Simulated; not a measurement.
# Co2B2Nd, PBE +U: a self-consistent calculation at fixed positions

Program: an electronic-structure code (development build), plane waves with its own PAW datasets. The cell is strained, with displaced atoms. It was generated, and needn't be a real material.

## Input

Lengths are in Å, energies in eV and positions fractional. Keys for the starting density, mixing and convergence are left out.

```yaml
crystal:
  lattice:
    - [0.009942, 3.529511, 0.031034]
    - [3.470498, 0.009942, 0.003639]
    - [1.735275, 1.72755, -4.735107]
  atoms:
    - { symbol: Co, position: [0.798796, 0.265387, 0.525949], spin: 3.0 }
    - { symbol: Co, position: [0.234596, 0.715815, 0.514865], spin: 3.0 }
    - { symbol: B, position: [0.372352, 0.36243, 0.238934], spin: 0.0 }
    - { symbol: B, position: [0.574224, 0.629319, 0.78497], spin: 0.0 }
    - { symbol: Nd, position: [0.947949, 0.040226, 0.006727], spin: 3.0 }
kpoints:
  mp_grid: { grid: [5, 6, 4], shift: [0.0, 0.0, 0.0] }
magnetization:
  spin_polarized: true
scf:
  occupations: { method: cold, width: 0.0526 }
hamiltonian:
  pseudopotentials: { kind: paw }
  xc: pbe
  hubbard:
    projectors: atomic
    sites:
      - { species: Co, l: d, u_eff: 6.39 }
      - { species: Nd, l: f, u_eff: 2.11 }
basis:
  ecutwfc: 420
```

## Result

- Free energy: -17887.4138 eV per cell, -3577.4828 eV per atom (its zero depends on the PAW datasets)
- Energy extrapolated to zero smearing: -17887.4138 eV per cell
- Valence electrons: 54
- k-points at the start of the run: 62
- Spin: collinear
- Total spin moment of the cell: about 5.9 μB

Electrons near each atom are the smooth valence density's integral over a sphere (radii in Å: Co 1.39, B 1.15, Nd 1.40). The spheres may overlap, only waves up to 11 Å⁻¹ are summed, and the values aren't ionic charges. The spin moments are the program's own, from other spheres that don't overlap.

| Atom | Electrons | Spin moment, μB |
|---|---|---|
| Co 1 | 17.35 | 1.31 |
| Co 2 | 17.24 | 1.65 |
| B 3 | 2.87 | -0.11 |
| B 4 | 2.89 | -0.12 |
| Nd 5 | 11.85 | 2.88 |

Long-wave Fourier components of the smooth valence density, as its integral over the cell times exp(-iG·r), in electrons:

| h k l | d, Å | Re | Im |
|---|---|---|---|
| 0 0 1 | 4.752 | -18.9 | 3.34 |
| 1 0 0 | 3.328 | 9.78 | 1.45 |
| 1 0 1 | 3.289 | -1.27 | 3.23 |
| 0 1 0 | 3.262 | 0.85 | -2.23 |
| 0 1 1 | 3.258 | 9.30 | -2.28 |
| 1 1 1 | 2.482 | -13.8 | 4.02 |
| 1 -1 0 | 2.467 | -16.4 | 6.53 |
| 1 0 -1 | 2.378 | 1.38 | 1.82 |
| 0 0 2 | 2.376 | 23.9 | -5.65 |
| 0 1 -1 | 2.342 | 7.98 | -0.29 |
| 0 1 2 | 2.337 | 0.11 | -0.62 |
| 1 0 2 | 2.337 | 10.7 | -0.93 |
| 1 1 0 | 2.212 | 23.5 | -0.57 |
| 1 -1 -1 | 2.200 | 24.3 | 1.60 |

This state isn't known to be the ground state. An open f shell has many self-consistent states, and a run often ends in a higher one.
